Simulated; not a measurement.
# BaEr2CoO5, a composed functional: a self-consistent calculation at fixed positions

Program: an electronic-structure code (development build), plane waves with its own PAW datasets. The cell is disordered. It was generated, and needn't be a real material.

## Input

Lengths are in Å, energies in eV and positions fractional. Keys for the starting density, mixing and convergence are left out.

```yaml
crystal:
  lattice:
    - [5.083222, 0.337833, 0.88428]
    - [0.104491, 5.560481, -0.304627]
    - [-1.2044, 1.187074, 4.182237]
  atoms:
    - { symbol: Ba, position: [0.338301, 0.981626, 0.570122] }
    - { symbol: Er, position: [0.213655, 0.571589, 0.14595] }
    - { symbol: Er, position: [0.658986, 0.444992, 0.667885] }
    - { symbol: Co, position: [0.863604, 0.233861, 0.243096] }
    - { symbol: O, position: [0.729877, 0.730754, 0.976346] }
    - { symbol: O, position: [0.802908, 0.885859, 0.401057] }
    - { symbol: O, position: [0.69626, 0.016268, 0.005661] }
    - { symbol: O, position: [0.166229, 0.180764, 0.014935] }
    - { symbol: O, position: [0.477409, 0.218831, 0.085625] }
kpoints:
  mp_grid: { grid: [4, 4, 4], shift: [0.5, 0.5, 0.0] }
magnetization:
  spin_polarized: false
scf:
  occupations: { method: fermi_dirac }
  lower_state_search: "off"
hamiltonian:
  pseudopotentials: { kind: paw }
  xc:
    exchange: { pbe: { weight: 1.0, kappa: 1.066, mu: 0.1309 } }
    correlation: pbe
basis:
  ecutwfc: 420
```

## Result

- Free energy: -37690.1397 eV per cell, -4187.7933 eV per atom (its zero depends on the PAW datasets)
- Energy extrapolated to zero smearing: -37689.5679 eV per cell
- Valence electrons: 101
- k-points at the start of the run: 32
- Spin: not polarised

Electrons near each atom are the smooth valence density's integral over a sphere (radii in Å: Ba 1.40, Er 1.40, Co 1.39, O 0.95). The spheres may overlap, only waves up to 11 Å⁻¹ are summed, and the values aren't ionic charges.

| Atom | Electrons |
|---|---|
| Ba 1 | 7.56 |
| Er 2 | 20.12 |
| Er 3 | 20.19 |
| Co 4 | 17.18 |
| O 5 | 5.53 |
| O 6 | 5.50 |
| O 7 | 5.58 |
| O 8 | 5.59 |
| O 9 | 5.67 |

Long-wave Fourier components of the smooth valence density, as its integral over the cell times exp(-iG·r), in electrons:

| h k l | d, Å | Re | Im |
|---|---|---|---|
| 0 1 0 | 5.425 | -14.2 | -14.5 |
| 1 0 0 | 5.128 | -2.64 | 13.6 |
| 0 0 1 | 4.389 | 12.9 | -16.2 |
| 1 1 0 | 3.916 | 13.9 | 2.18 |
| 0 1 1 | 3.839 | -7.06 | -4.93 |
| 1 -1 0 | 3.562 | -6.93 | 5.63 |
| 1 0 -1 | 3.522 | 14.7 | 7.57 |
| 1 0 1 | 3.175 | -6.87 | -29.2 |
| 1 -1 -1 | 3.110 | -33.4 | -0.40 |
| 0 1 -1 | 3.102 | 4.08 | 3.20 |
| 1 1 1 | 3.038 | 8.02 | 13.3 |
| 1 1 -1 | 2.819 | -25.8 | 16.2 |
| 0 2 0 | 2.712 | 4.13 | -6.14 |
| 0 2 1 | 2.567 | -25.1 | -4.53 |

This state isn't known to be the ground state.
